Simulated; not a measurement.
# TlS, PBE: a self-consistent calculation at fixed positions

Program: an electronic-structure code (development build), plane waves with its own PAW datasets. The cell is a known structure type with other elements put in, then strained and with its atoms displaced. It was generated, and needn't be a real material.

## Input

Lengths are in Å, energies in eV and positions fractional. Keys for the starting density, mixing and convergence are left out.

```yaml
crystal:
  lattice:
    - [-0.009611, 2.721699, 2.710444]
    - [2.706552, -0.000638, 2.70147]
    - [2.705011, 2.711183, 0.000904]
  atoms:
    - { symbol: Tl, position: [0.044096, 0.997027, 0.026426] }
    - { symbol: S, position: [0.3934, 0.502028, 0.568717] }
kpoints:
  mp_grid: { grid: [6, 6, 6], shift: [0.5, 0.0, 0.0] }
magnetization:
  spin_polarized: false
scf:
  occupations: { method: fermi_dirac }
  lower_state_search: "off"
hamiltonian:
  pseudopotentials: { kind: paw }
  xc: pbe
basis:
  ecutwfc: 420
```

## Result

- Free energy: -12345.4157 eV per cell, -6172.7079 eV per atom (its zero depends on the PAW datasets)
- Energy extrapolated to zero smearing: -12345.3995 eV per cell
- Valence electrons: 19
- k-points at the start of the run: 108
- Spin: not polarised

Electrons near each atom are the smooth valence density's integral over a sphere (radii in Å: Tl 1.40, S 1.32). The spheres may overlap, only waves up to 11 Å⁻¹ are summed, and the values aren't ionic charges.

| Atom | Electrons |
|---|---|
| Tl 1 | 11.52 |
| S 2 | 5.53 |

Long-wave Fourier components of the smooth valence density, as its integral over the cell times exp(-iG·r), in electrons:

| h k l | d, Å | Re | Im |
|---|---|---|---|
| 1 0 0 | 3.142 | 4.75 | -3.69 |
| 0 1 0 | 3.128 | 4.36 | 0.17 |
| 1 1 1 | 3.127 | 3.82 | -3.57 |
| 0 0 1 | 3.125 | 4.52 | -0.02 |
| 1 0 1 | 2.717 | 7.73 | -2.10 |
| 0 1 1 | 2.711 | 8.06 | -1.85 |
| 1 1 0 | 2.705 | 7.66 | -0.19 |
| 1 -1 0 | 1.923 | 3.87 | -0.63 |
| 2 1 1 | 1.921 | 3.07 | -1.78 |
| 1 0 -1 | 1.918 | 3.77 | 0.17 |
| 1 1 2 | 1.915 | 3.52 | -2.08 |
| 0 1 -1 | 1.914 | 4.02 | 0.90 |
| 1 2 1 | 1.912 | 3.81 | -1.25 |
| 2 0 1 | 1.641 | 1.74 | -1.78 |

This state isn't known to be the ground state.
